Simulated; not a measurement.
# C2GeH8, B3LYP: a self-consistent calculation at fixed positions

Program: an electronic-structure code (development build), plane waves with its own PAW datasets. The system is an isolated atom, molecule or cluster in a periodic box.

## Input

Lengths are in Å, energies in eV and positions fractional. Keys for the starting density, mixing and convergence are left out.

```yaml
crystal:
  lattice:
    - [11.739778, 0.0, 0.0]
    - [0.0, 12.491729, 0.0]
    - [0.0, 0.0, 13.262147]
  atoms:
    - { symbol: C, position: [0.462090318, 0.434362875, 0.62148261] }
    - { symbol: C, position: [0.458971107, 0.426469346, 0.516990412] }
    - { symbol: Ge, position: [0.504615816, 0.571372235, 0.454412122] }
    - { symbol: H, position: [0.435880973, 0.358589736, 0.662241276] }
    - { symbol: H, position: [0.386010369, 0.495521721, 0.649381154] }
    - { symbol: H, position: [0.532553461, 0.461973517, 0.661973051] }
    - { symbol: H, position: [0.38155795, 0.395441929, 0.477745235] }
    - { symbol: H, position: [0.518250034, 0.365721849, 0.49325431] }
    - { symbol: H, position: [0.419798506, 0.641410264, 0.485762033] }
    - { symbol: H, position: [0.500285888, 0.548609962, 0.337758724] }
    - { symbol: H, position: [0.61844205, 0.586567276, 0.48398803] }
kpoints:
  mp_grid: { grid: [1, 1, 1], shift: [0, 0, 0] }
magnetization:
  spin_polarized: false
scf:
  occupations: { method: fermi_dirac }
hamiltonian:
  pseudopotentials: { kind: paw }
  xc: b3lyp
basis:
  ecutwfc: 420
```

## Result

- Free energy: -4936.5554 eV per cell, -448.7778 eV per atom (its zero depends on the PAW datasets)
- Valence electrons: 30
- k-points at the start of the run: 1
- Spin: not polarised

Electrons near each atom are the smooth valence density's integral over a sphere (radii in Å: C 1.06, Ge 1.40, H 0.66). The spheres may overlap, only waves up to 11 Å⁻¹ are summed, and the values aren't ionic charges.

| Atom | Electrons |
|---|---|
| C 1 | 4.71 |
| C 2 | 4.63 |
| Ge 3 | 13.76 |
| H 4 | 0.84 |
| H 5 | 0.75 |
| H 6 | 0.94 |
| H 7 | 0.85 |
| H 8 | 0.91 |
| H 9 | 0.79 |
| H 10 | 0.68 |
| H 11 | 0.78 |

Long-wave Fourier components of the smooth valence density, as its integral over the cell times exp(-iG·r), in electrons:

| h k l | d, Å | Re | Im |
|---|---|---|---|
| 0 0 1 | 13.262 | -25.8 | 0.48 |
| 0 1 0 | 12.492 | -25.7 | 1.84 |
| 1 0 0 | 11.740 | -27.9 | -2.70 |
| 0 1 1 | 9.093 | 25.9 | -2.69 |
| 0 1 -1 | 9.093 | 18.0 | -1.97 |
| 1 0 1 | 8.790 | 25.4 | 1.87 |
| 1 0 -1 | 8.790 | 22.5 | 2.19 |
| 1 1 0 | 8.555 | 22.4 | 0.28 |
| 1 -1 0 | 8.555 | 25.4 | 4.06 |
| 1 1 1 | 7.189 | -24.3 | 0.36 |
| 1 1 -1 | 7.189 | -14.3 | 1.04 |
| 1 -1 1 | 7.189 | -19.2 | -3.47 |
| 1 -1 -1 | 7.189 | -24.2 | -4.42 |
| 0 0 2 | 6.631 | 16.4 | 1.56 |

This state isn't known to be the ground state.
